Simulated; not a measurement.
# Pb2Ti2O6, r2SCAN: a self-consistent calculation at fixed positions

Program: an electronic-structure code (development build), plane waves with its own PAW datasets. The cell matches entry 2107533 of the Crystallography Open Database, at 0.996 times its volume per atom.

## Input

Lengths are in Å, energies in eV and positions fractional. Keys for the starting density, mixing and convergence are left out.

```yaml
crystal:
  lattice:
    - [3.96451599, 0.0, 3.96451599]
    - [0.0, 3.96451599, 0.0]
    - [3.96451599, 0.0, -3.96451599]
  atoms:
    - { symbol: Pb, position: [0.0, 0.0, 0.0] }
    - { symbol: Pb, position: [0.5, 0.0, 0.5] }
    - { symbol: Ti, position: [0.0, 0.5, 0.5] }
    - { symbol: Ti, position: [0.5, 0.5, 0.0] }
    - { symbol: O, position: [0.25, 0.5, 0.75] }
    - { symbol: O, position: [0.75, 0.5, 0.25] }
    - { symbol: O, position: [0.0, 0.0, 0.5] }
    - { symbol: O, position: [0.5, 0.0, 0.0] }
    - { symbol: O, position: [0.25, 0.5, 0.25] }
    - { symbol: O, position: [0.75, 0.5, 0.75] }
kpoints:
  mp_grid: { grid: [3, 5, 3], shift: [0.0, 0.0, 0.0] }
magnetization:
  spin_polarized: true
scf:
  occupations: { method: fermi_dirac }
hamiltonian:
  pseudopotentials: { kind: paw }
  xc: r2scan
basis:
  ecutwfc: 500
```

## Result

- Free energy: -32271.4884 eV per cell, -3227.1488 eV per atom (its zero depends on the PAW datasets)
- Energy extrapolated to zero smearing: -32271.4884 eV per cell
- Valence electrons: 88
- k-points at the start of the run: 9
- Spin: collinear, with every site's spin moment under 0.01 μB

Electrons near each atom are the smooth valence density's integral over a sphere (radii in Å: Pb 1.40, Ti 1.40, O 0.95). The spheres may overlap, only waves up to 11 Å⁻¹ are summed, and the values aren't ionic charges.

| Atom | Electrons |
|---|---|
| Pb 1 | 11.75 |
| Pb 2 | 11.75 |
| Ti 3 | 11.74 |
| Ti 4 | 11.74 |
| O 5 | 5.72 |
| O 6 | 5.72 |
| O 7 | 5.72 |
| O 8 | 5.72 |
| O 9 | 5.72 |
| O 10 | 5.72 |

Long-wave Fourier components of the smooth valence density, as its integral over the cell times exp(-iG·r), in electrons:

| h k l | d, Å | Re | Im |
|---|---|---|---|
| 0 1 0 | 3.965 | -8.69 | 0.00 |
| 1 0 1 | 3.965 | -8.69 | 0.00 |
| 1 0 -1 | 3.965 | -8.69 | 0.00 |
| 0 0 2 | 2.803 | 18.7 | 0.00 |
| 1 1 1 | 2.803 | 18.7 | 0.00 |
| 1 1 -1 | 2.803 | 18.7 | 0.00 |
| 1 -1 1 | 2.803 | 18.7 | 0.00 |
| 1 -1 -1 | 2.803 | 18.7 | 0.00 |
| 2 0 0 | 2.803 | 18.7 | 0.00 |
| 0 1 2 | 2.289 | 21.2 | 0.00 |
| 0 1 -2 | 2.289 | 21.2 | 0.00 |
| 2 1 0 | 2.289 | 21.2 | 0.00 |
| 2 -1 0 | 2.289 | 21.2 | 0.00 |
| 0 2 0 | 1.982 | 35.9 | 0.00 |

This state isn't known to be the ground state.
